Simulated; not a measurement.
# Se8La4Cu4, PBE: a self-consistent calculation at fixed positions

Program: an electronic-structure code (development build), plane waves with its own PAW datasets. The cell matches entry 1532579 of the Crystallography Open Database, at 0.997 times its volume per atom.

## Input

Lengths are in Å, energies in eV and positions fractional. Keys for the starting density, mixing and convergence are left out.

```yaml
crystal:
  lattice:
    - [6.807623, 0.0, 0.0]
    - [0.0, 7.574382, 0.0]
    - [-0.948653, 0.0, 7.135456]
  atoms:
    - { symbol: Se, position: [0.58664, 0.27418, 0.00057] }
    - { symbol: Se, position: [0.41336, 0.77418, 0.49943] }
    - { symbol: Se, position: [0.41336, 0.72582, 0.99943] }
    - { symbol: Se, position: [0.58664, 0.22582, 0.50057] }
    - { symbol: La, position: [0.30828, 0.04995, 0.19935] }
    - { symbol: La, position: [0.69172, 0.54995, 0.30065] }
    - { symbol: La, position: [0.69172, 0.95005, 0.80065] }
    - { symbol: La, position: [0.30828, 0.45005, 0.69935] }
    - { symbol: Se, position: [0.09587, 0.38951, 0.27735] }
    - { symbol: Se, position: [0.90413, 0.88951, 0.22265] }
    - { symbol: Se, position: [0.90413, 0.61049, 0.72265] }
    - { symbol: Se, position: [0.09587, 0.11049, 0.77735] }
    - { symbol: Cu, position: [0.072, 0.6621, 0.0522] }
    - { symbol: Cu, position: [0.928, 0.1621, 0.4478] }
    - { symbol: Cu, position: [0.928, 0.3379, 0.9478] }
    - { symbol: Cu, position: [0.072, 0.8379, 0.5522] }
kpoints:
  mp_grid: { grid: [3, 3, 3], shift: [0.5, 0.5, 0.5] }
magnetization:
  spin_polarized: false
scf:
  occupations: { method: fermi_dirac }
  lower_state_search: "off"
hamiltonian:
  pseudopotentials: { kind: paw }
  xc: pbe
basis:
  ecutwfc: 420
```

## Result

- Free energy: -95274.9943 eV per cell, -5954.6871 eV per atom (its zero depends on the PAW datasets)
- Energy extrapolated to zero smearing: -95274.9939 eV per cell
- Valence electrons: 248
- k-points at the start of the run: 10
- Spin: not polarised

Electrons near each atom are the smooth valence density's integral over a sphere (radii in Å: Se 1.40, La 1.40, Cu 1.40). The spheres may overlap, only waves up to 11 Å⁻¹ are summed, and the values aren't ionic charges.

| Atom | Electrons |
|---|---|
| Se 1 | 15.20 |
| Se 2 | 15.20 |
| Se 3 | 15.20 |
| Se 4 | 15.20 |
| La 5 | 8.19 |
| La 6 | 8.19 |
| La 7 | 8.19 |
| La 8 | 8.19 |
| Se 9 | 15.15 |
| Se 10 | 15.15 |
| Se 11 | 15.15 |
| Se 12 | 15.15 |
| Cu 13 | 18.52 |
| Cu 14 | 18.52 |
| Cu 15 | 18.52 |
| Cu 16 | 18.52 |

Long-wave Fourier components of the smooth valence density, as its integral over the cell times exp(-iG·r), in electrons:

| h k l | d, Å | Re | Im |
|---|---|---|---|
| 1 0 0 | 6.748 | 50.0 | 0.00 |
| 0 1 1 | 5.194 | -26.4 | 0.00 |
| 0 1 -1 | 5.194 | -26.4 | 0.00 |
| 1 1 0 | 5.039 | 25.4 | 0.00 |
| 1 -1 0 | 5.039 | -25.4 | 0.00 |
| 1 1 -1 | 4.321 | -25.5 | 0.00 |
| 1 -1 -1 | 4.321 | -25.5 | 0.00 |
| 1 1 1 | 3.937 | -12.3 | 0.00 |
| 1 -1 1 | 3.937 | -12.3 | 0.00 |
| 0 2 0 | 3.787 | -49.3 | 0.00 |
| 0 0 2 | 3.568 | 35.6 | 0.00 |
| 2 0 0 | 3.374 | 62.1 | 0.00 |
| 0 2 1 | 3.345 | 17.1 | 0.00 |
| 0 2 -1 | 3.345 | -17.1 | 0.00 |

This state isn't known to be the ground state.
